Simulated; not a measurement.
# Zn2GaCuSe4, r2SCAN with spin-orbit coupling: a self-consistent calculation at fixed positions

Program: an electronic-structure code (development build), plane waves with its own PAW datasets. The cell is a known structure type with other elements put in, then strained and with its atoms displaced. It was generated, and needn't be a real material.

## Input

Lengths are in Å, energies in eV and positions fractional. Keys for the starting density, mixing and convergence are left out.

```yaml
crystal:
  lattice:
    - [-0.041413, 5.383901, 0.050455]
    - [5.528898, -0.041413, -0.012862]
    - [2.756439, 2.621438, -5.427305]
  atoms:
    - { symbol: Zn, position: [0.778024, 0.247447, 0.407758] }
    - { symbol: Zn, position: [0.224603, 0.731037, 0.565285] }
    - { symbol: Ga, position: [0.008023, 0.007567, 0.970661] }
    - { symbol: Cu, position: [0.505961, 0.517087, 0.958563], spin: 1, spin_axis: [0.4159, 0.39553, -0.81889] }
    - { symbol: Se, position: [0.610653, 0.591359, 0.270397] }
    - { symbol: Se, position: [0.361305, 0.84305, 0.757932] }
    - { symbol: Se, position: [0.116015, 0.161134, 0.198677] }
    - { symbol: Se, position: [0.904706, 0.368275, 0.789899] }
kpoints:
  mp_grid: { grid: [4, 4, 4], shift: [0.0, 0.5, 0.5] }
magnetization:
  noncollinear: true
  spin_orbit: true
scf:
  occupations: { method: fermi_dirac }
hamiltonian:
  pseudopotentials: { kind: paw_fr }
  xc: r2scan
basis:
  ecutwfc: 500
```

## Result

- Free energy: -38963.8879 eV per cell, -4870.4860 eV per atom (its zero depends on the PAW datasets)
- Energy extrapolated to zero smearing: -38963.8879 eV per cell
- Valence electrons: 120
- k-points at the start of the run: 64
- Spin: spinor wavefunctions, with every site's spin moment under 0.01 μB

Electrons near each atom are the smooth valence density's integral over a sphere (radii in Å: Zn 1.40, Ga 1.40, Cu 1.40, Se 1.40). The spheres may overlap, only waves up to 11 Å⁻¹ are summed, and the values aren't ionic charges.

| Atom | Electrons |
|---|---|
| Zn 1 | 11.93 |
| Zn 2 | 12.00 |
| Ga 3 | 12.67 |
| Cu 4 | 19.00 |
| Se 5 | 15.35 |
| Se 6 | 15.79 |
| Se 7 | 15.59 |
| Se 8 | 15.63 |

Long-wave Fourier components of the smooth valence density, as its integral over the cell times exp(-iG·r), in electrons:

| h k l | d, Å | Re | Im |
|---|---|---|---|
| 0 0 1 | 5.445 | 16.3 | 5.32 |
| 0 1 1 | 4.939 | -18.0 | -5.92 |
| 0 1 0 | 4.921 | -13.0 | -1.64 |
| 1 0 0 | 4.861 | -0.42 | -3.02 |
| 1 0 1 | 4.790 | 10.7 | -1.51 |
| 1 -1 0 | 3.886 | 7.24 | 8.81 |
| 1 1 1 | 3.828 | 7.05 | -5.79 |
| 1 -1 -1 | 3.188 | 38.7 | 38.7 |
| 1 1 0 | 3.146 | 43.7 | -45.9 |
| 1 -1 1 | 3.139 | 35.7 | -34.6 |
| 1 1 2 | 3.117 | 33.6 | 51.8 |
| 0 1 2 | 3.041 | 9.07 | -8.97 |
| 1 0 -1 | 3.036 | -12.4 | -1.21 |
| 0 1 -1 | 3.028 | 9.61 | -4.69 |

This state isn't known to be the ground state.
